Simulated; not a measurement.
# MoCl6K2, PBE: a self-consistent calculation at fixed positions

Program: an electronic-structure code (development build), plane waves with its own PAW datasets. The cell is strained, with displaced atoms. It was generated, and needn't be a real material.

## Input

Lengths are in Å, energies in eV and positions fractional. Keys for the starting density, mixing and convergence are left out.

```yaml
crystal:
  lattice:
    - [0.0037, 4.930589, 4.921259]
    - [4.928315, -0.003155, 4.928114]
    - [4.921807, 4.930937, 0.003352]
  atoms:
    - { symbol: Mo, position: [0.981318, 0.011753, 0.01285] }
    - { symbol: Cl, position: [0.740774, 0.258699, 0.238497] }
    - { symbol: Cl, position: [0.237304, 0.773518, 0.219917] }
    - { symbol: Cl, position: [0.228663, 0.754944, 0.771364] }
    - { symbol: Cl, position: [0.7648, 0.233668, 0.773377] }
    - { symbol: Cl, position: [0.239985, 0.23262, 0.772503] }
    - { symbol: Cl, position: [0.785744, 0.774064, 0.239685] }
    - { symbol: K, position: [0.258041, 0.248658, 0.266969] }
    - { symbol: K, position: [0.732688, 0.749916, 0.773416] }
kpoints:
  mp_grid: { grid: [3, 3, 3], shift: [0.5, 0.0, 0.5] }
magnetization:
  spin_polarized: false
scf:
  occupations: { method: fermi_dirac }
  lower_state_search: "off"
hamiltonian:
  pseudopotentials: { kind: paw }
  xc: pbe
basis:
  ecutwfc: 420
```

## Result

- Free energy: -14520.2236 eV per cell, -1613.3582 eV per atom (its zero depends on the PAW datasets)
- Energy extrapolated to zero smearing: -14520.0698 eV per cell
- Valence electrons: 74
- k-points at the start of the run: 14
- Spin: not polarised

Electrons near each atom are the smooth valence density's integral over a sphere (radii in Å: Mo 1.40, Cl 1.28, K 1.40). The spheres may overlap, only waves up to 11 Å⁻¹ are summed, and the values aren't ionic charges.

| Atom | Electrons |
|---|---|
| Mo 1 | 13.03 |
| Cl 2 | 6.27 |
| Cl 3 | 6.30 |
| Cl 4 | 6.24 |
| Cl 5 | 6.31 |
| Cl 6 | 6.26 |
| Cl 7 | 6.40 |
| K 8 | 7.79 |
| K 9 | 7.79 |

Long-wave Fourier components of the smooth valence density, as its integral over the cell times exp(-iG·r), in electrons:

| h k l | d, Å | Re | Im |
|---|---|---|---|
| 0 1 0 | 5.695 | 14.3 | -0.90 |
| 1 1 1 | 5.690 | 16.3 | -0.81 |
| 0 0 1 | 5.685 | 16.1 | -0.91 |
| 1 0 0 | 5.684 | 13.3 | 1.08 |
| 1 0 1 | 4.932 | 8.33 | 1.01 |
| 0 1 1 | 4.923 | 7.92 | 0.15 |
| 1 1 0 | 4.923 | 8.50 | 1.34 |
| 0 1 -1 | 3.486 | 12.0 | 1.67 |
| 1 -1 0 | 3.485 | 11.6 | 0.15 |
| 1 2 1 | 3.485 | 11.9 | -0.77 |
| 1 1 2 | 3.483 | 11.5 | -5.04 |
| 2 1 1 | 3.483 | 12.2 | 2.87 |
| 1 0 -1 | 3.478 | 11.6 | 2.55 |
| 1 -1 1 | 2.975 | 4.38 | 0.69 |

This state isn't known to be the ground state.
